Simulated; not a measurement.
# NC5OH9F2, r2SCAN: a self-consistent calculation at fixed positions

Program: an electronic-structure code (development build), plane waves with its own PAW datasets. The system is an isolated atom, molecule or cluster in a periodic box.

## Input

Lengths are in Å, energies in eV and positions fractional. Keys for the starting density, mixing and convergence are left out.

```yaml
crystal:
  lattice:
    - [16.715058, 0.0, 0.0]
    - [0.0, 14.987978, 0.0]
    - [0.0, 0.0, 15.56719]
  atoms:
    - { symbol: "N", position: [0.472014077, 0.495013051, 0.452870643] }
    - { symbol: C, position: [0.446907533, 0.586254819, 0.414676131] }
    - { symbol: C, position: [0.416003503, 0.479491484, 0.515114946] }
    - { symbol: O, position: [0.378312507, 0.566656974, 0.360487628] }
    - { symbol: C, position: [0.545879988, 0.514118444, 0.495515673] }
    - { symbol: C, position: [0.585690241, 0.430833798, 0.529337983] }
    - { symbol: C, position: [0.399127949, 0.524714992, 0.574165946] }
    - { symbol: H, position: [0.495135169, 0.607795508, 0.369235595] }
    - { symbol: H, position: [0.43482175, 0.62558129, 0.459384082] }
    - { symbol: H, position: [0.385706413, 0.4103532, 0.517779626] }
    - { symbol: H, position: [0.335731972, 0.553885272, 0.399996739] }
    - { symbol: H, position: [0.592984337, 0.542044117, 0.454548831] }
    - { symbol: H, position: [0.55056207, 0.559788405, 0.546300013] }
    - { symbol: H, position: [0.573364608, 0.37441871, 0.482645104] }
    - { symbol: F, position: [0.664268028, 0.439460241, 0.540762744] }
    - { symbol: H, position: [0.554819565, 0.418206387, 0.584100333] }
    - { symbol: F, position: [0.350158615, 0.503017158, 0.639512372] }
    - { symbol: H, position: [0.420264664, 0.588563348, 0.588546459] }
kpoints:
  mp_grid: { grid: [1, 1, 1], shift: [0.0, 0.0, 0.0] }
magnetization:
  spin_polarized: false
scf:
  occupations: { method: fermi_dirac }
  lower_state_search: "off"
hamiltonian:
  pseudopotentials: { kind: paw }
  xc: r2scan
basis:
  ecutwfc: 500
```

## Result

- Free energy: -3969.7482 eV per cell, -220.5416 eV per atom (its zero depends on the PAW datasets)
- Energy extrapolated to zero smearing: -3969.7482 eV per cell
- Valence electrons: 54
- k-points at the start of the run: 1
- Spin: not polarised

Electrons near each atom are the smooth valence density's integral over a sphere (radii in Å: N 1.02, C 1.06, O 0.95, H 0.66, F 0.96). The spheres may overlap, only waves up to 11 Å⁻¹ are summed, and the values aren't ionic charges.

| Atom | Electrons |
|---|---|
| N 1 | 5.60 |
| C 2 | 4.80 |
| C 3 | 5.26 |
| O 4 | 5.96 |
| C 5 | 4.92 |
| C 6 | 5.13 |
| C 7 | 5.39 |
| H 8 | 0.85 |
| H 9 | 1.13 |
| H 10 | 0.80 |
| H 11 | 1.08 |
| H 12 | 0.89 |
| H 13 | 0.95 |
| H 14 | 0.85 |
| F 15 | 6.90 |
| H 16 | 1.01 |
| F 17 | 6.87 |
| H 18 | 0.95 |

Long-wave Fourier components of the smooth valence density, as the integral over the cell of the density times exp(-iG·r), in electrons:

| h k l | d, Å | Re | Im |
|---|---|---|---|
| 1 0 0 | 16.715 | -41.7 | -7.85 |
| 0 0 1 | 15.567 | -46.0 | 1.25 |
| 0 1 0 | 14.988 | -49.7 | 1.59 |
| 1 0 1 | 11.392 | 35.2 | 4.43 |
| 1 0 -1 | 11.392 | 36.7 | 3.04 |
| 1 1 0 | 11.159 | 44.3 | 5.56 |
| 1 -1 0 | 11.159 | 32.1 | 9.67 |
| 0 1 1 | 10.797 | 46.4 | -1.96 |
| 0 1 -1 | 10.797 | 38.1 | 1.73 |
| 1 1 1 | 9.069 | -41.0 | -3.78 |
| 1 1 -1 | 9.069 | -35.1 | -1.91 |
| 1 -1 1 | 9.069 | -24.5 | -3.98 |
| 1 -1 -1 | 9.069 | -31.3 | -5.26 |
| 2 0 0 | 8.357 | 14.1 | 12.3 |

This state isn't known to be the ground state.
